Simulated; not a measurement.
# Na16F15, PBE: a self-consistent calculation at fixed positions

Program: an electronic-structure code (development build), plane waves with its own PAW datasets. The cell is a crystal's, with a point defect. It was generated, and needn't be a real material.

## Input

Lengths are in Å, energies in eV and positions fractional. Keys for the starting density, mixing and convergence are left out.

```yaml
crystal:
  lattice:
    - [-4.63632689, 4.63632689, 4.63632689]
    - [4.63632689, -4.63632689, 4.63632689]
    - [4.63632689, 4.63632689, -4.63632689]
  atoms:
    - { symbol: Na, position: [0.991453409, 0.991453409, 0.0], spin: 0.1667 }
    - { symbol: Na, position: [0.991453409, 0.25, 0.741453409], spin: 0.1667 }
    - { symbol: Na, position: [0.0, 0.5, 0.5] }
    - { symbol: Na, position: [0.0, 0.75, 0.25] }
    - { symbol: Na, position: [0.25, 0.991453409, 0.741453409], spin: 0.1667 }
    - { symbol: Na, position: [0.25, 0.25, 0.5] }
    - { symbol: Na, position: [0.25, 0.508546591, 0.258546591], spin: 0.1667 }
    - { symbol: Na, position: [0.25, 0.75, 0.0] }
    - { symbol: Na, position: [0.5, 0.0, 0.5] }
    - { symbol: Na, position: [0.508546591, 0.25, 0.258546591], spin: 0.1667 }
    - { symbol: Na, position: [0.508546591, 0.508546591, 0.0], spin: 0.1667 }
    - { symbol: Na, position: [0.5, 0.75, 0.75] }
    - { symbol: Na, position: [0.75, 0.0, 0.25] }
    - { symbol: Na, position: [0.75, 0.25, 0.0] }
    - { symbol: Na, position: [0.75, 0.5, 0.75] }
    - { symbol: Na, position: [0.75, 0.75, 0.5] }
    - { symbol: F, position: [0.5, 0.5, 0.5] }
    - { symbol: F, position: [0.5, 0.75, 0.25] }
    - { symbol: F, position: [0.5, 0.0, 0.0] }
    - { symbol: F, position: [0.5, 0.25, 0.75] }
    - { symbol: F, position: [0.75, 0.5, 0.25] }
    - { symbol: F, position: [0.75, 0.75, 0.0] }
    - { symbol: F, position: [0.75, 0.0, 0.75] }
    - { symbol: F, position: [0.75, 0.25, 0.5] }
    - { symbol: F, position: [0.0, 0.5, 0.0] }
    - { symbol: F, position: [0.0, 0.75, 0.75] }
    - { symbol: F, position: [0.0, 0.0, 0.5] }
    - { symbol: F, position: [0.0, 0.25, 0.25] }
    - { symbol: F, position: [0.25, 0.5, 0.75] }
    - { symbol: F, position: [0.25, 0.75, 0.5] }
    - { symbol: F, position: [0.25, 0.0, 0.25] }
kpoints:
  mp_grid: { grid: [3, 3, 3], shift: [0.0, 0.0, 0.0] }
magnetization:
  spin_polarized: true
scf:
  occupations: { method: fermi_dirac, width: 0.0537 }
hamiltonian:
  pseudopotentials: { kind: paw }
  xc: pbe
basis:
  ecutwfc: 420
```

## Result

- Free energy: -35946.7312 eV per cell, -1159.5720 eV per atom (its zero depends on the PAW datasets)
- Energy extrapolated to zero smearing: -35946.7293 eV per cell
- Valence electrons: 249
- k-points at the start of the run: 4
- Spin: collinear

Electrons near each atom are the smooth valence density's integral over a sphere (radii in Å: Na 1.40, F 0.96). The spheres may overlap, only waves up to 11 Å⁻¹ are summed, and the values aren't ionic charges. The spin moments are the program's own, from other spheres that don't overlap.

| Atom | Electrons | Spin moment, μB |
|---|---|---|
| Na 1 | 8.45 | -0.01 |
| Na 2 | 8.45 | -0.01 |
| Na 3 | 8.45 | 0.00 |
| Na 4 | 8.45 | 0.00 |
| Na 5 | 8.45 | -0.01 |
| Na 6 | 8.45 | 0.00 |
| Na 7 | 8.45 | -0.01 |
| Na 8 | 8.45 | 0.00 |
| Na 9 | 8.45 | 0.00 |
| Na 10 | 8.45 | -0.01 |
| Na 11 | 8.45 | -0.01 |
| Na 12 | 8.45 | 0.00 |
| Na 13 | 8.45 | 0.00 |
| Na 14 | 8.45 | 0.00 |
| Na 15 | 8.45 | 0.00 |
| Na 16 | 8.45 | 0.00 |
| F 17 | 6.72 | -0.01 |
| F 18 | 6.72 | -0.01 |
| F 19 | 6.72 | -0.01 |
| F 20 | 6.72 | -0.01 |
| F 21 | 6.72 | -0.01 |
| F 22 | 6.73 | 0.00 |
| F 23 | 6.72 | -0.01 |
| F 24 | 6.73 | 0.00 |
| F 25 | 6.72 | -0.01 |
| F 26 | 6.72 | -0.01 |
| F 27 | 6.72 | -0.01 |
| F 28 | 6.72 | -0.01 |
| F 29 | 6.72 | -0.01 |
| F 30 | 6.73 | 0.00 |
| F 31 | 6.72 | -0.01 |

Long-wave Fourier components of the smooth valence density, as its integral over the cell times exp(-iG·r), in electrons:

| h k l | d, Å | Re | Im |
|---|---|---|---|
| 0 1 -1 | 6.557 | 0.00 | 8.42 |
| 0 0 1 | 6.557 | -8.42 | 0.00 |
| 0 1 0 | 6.557 | 0.00 | 8.42 |
| 1 0 0 | 6.557 | 0.00 | 8.42 |
| 1 -1 0 | 6.557 | -8.42 | 0.00 |
| 1 0 -1 | 6.557 | 0.00 | 8.42 |
| 1 -1 1 | 4.636 | -6.31 | 0.00 |
| 1 1 -1 | 4.636 | 6.31 | 0.00 |
| 1 -1 -1 | 4.636 | -6.31 | 0.00 |
| 1 0 1 | 3.785 | 0.00 | 7.52 |
| 1 -2 1 | 3.785 | 0.00 | -7.52 |
| 0 1 1 | 3.785 | 0.00 | 7.52 |
| 0 1 -2 | 3.785 | 0.00 | 7.52 |
| 0 2 -1 | 3.785 | 7.52 | 0.00 |

This state isn't known to be the ground state.
